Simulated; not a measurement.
# SmPd3, r2SCAN: a self-consistent calculation at fixed positions

Program: an electronic-structure code (development build), plane waves with its own PAW datasets. The cell is a known structure type with other elements put in, at an estimated volume. It was generated, and needn't be a real material.

## Input

Lengths are in Å, energies in eV and positions fractional. Keys for the starting density, mixing and convergence are left out.

```yaml
crystal:
  lattice:
    - [4.18216, 0.0, 0.0]
    - [0.0, 4.18216, 0.0]
    - [0.0, 0.0, 4.18216]
  atoms:
    - { symbol: Sm, position: [0.0, 0.0, 0.0] }
    - { symbol: Pd, position: [0.0, 0.5, 0.5] }
    - { symbol: Pd, position: [0.5, 0.0, 0.5] }
    - { symbol: Pd, position: [0.5, 0.5, 0.0] }
kpoints:
  mp_grid: { grid: [4, 4, 4], shift: [0.5, 0.5, 0.5] }
magnetization:
  spin_polarized: false
scf:
  occupations: { method: fermi_dirac }
  lower_state_search: "off"
hamiltonian:
  pseudopotentials: { kind: paw }
  xc: r2scan
basis:
  ecutwfc: 500
```

## Result

- Free energy: -29212.8462 eV per cell, -7303.2116 eV per atom (its zero depends on the PAW datasets)
- Energy extrapolated to zero smearing: -29212.6397 eV per cell
- Valence electrons: 70
- k-points at the start of the run: 4
- Spin: not polarised

Electrons near each atom are the smooth valence density's integral over a sphere (radii in Å: Sm 1.40, Pd 1.40). The spheres may overlap, only waves up to 11 Å⁻¹ are summed, and the values aren't ionic charges.

| Atom | Electrons |
|---|---|
| Sm 1 | 13.78 |
| Pd 2 | 17.29 |
| Pd 3 | 17.29 |
| Pd 4 | 17.29 |

Long-wave Fourier components of the smooth valence density, as its integral over the cell times exp(-iG·r), in electrons:

| h k l | d, Å | Re | Im |
|---|---|---|---|
| 0 0 1 | 4.182 | -3.11 | 0.00 |
| 0 1 0 | 4.182 | -3.11 | 0.00 |
| 1 0 0 | 4.182 | -3.11 | 0.00 |
| 0 1 1 | 2.957 | -3.04 | 0.00 |
| 0 1 -1 | 2.957 | -3.04 | 0.00 |
| 1 0 1 | 2.957 | -3.04 | 0.00 |
| 1 0 -1 | 2.957 | -3.04 | 0.00 |
| 1 1 0 | 2.957 | -3.04 | 0.00 |
| 1 -1 0 | 2.957 | -3.04 | 0.00 |
| 1 1 1 | 2.415 | 35.2 | 0.00 |
| 1 1 -1 | 2.415 | 35.2 | 0.00 |
| 1 -1 1 | 2.415 | 35.2 | 0.00 |
| 1 -1 -1 | 2.415 | 35.2 | 0.00 |
| 0 0 2 | 2.091 | 29.2 | 0.00 |

A later search on this cell and these settings reached a state 106 meV per atom lower, so the state above isn't the ground state.
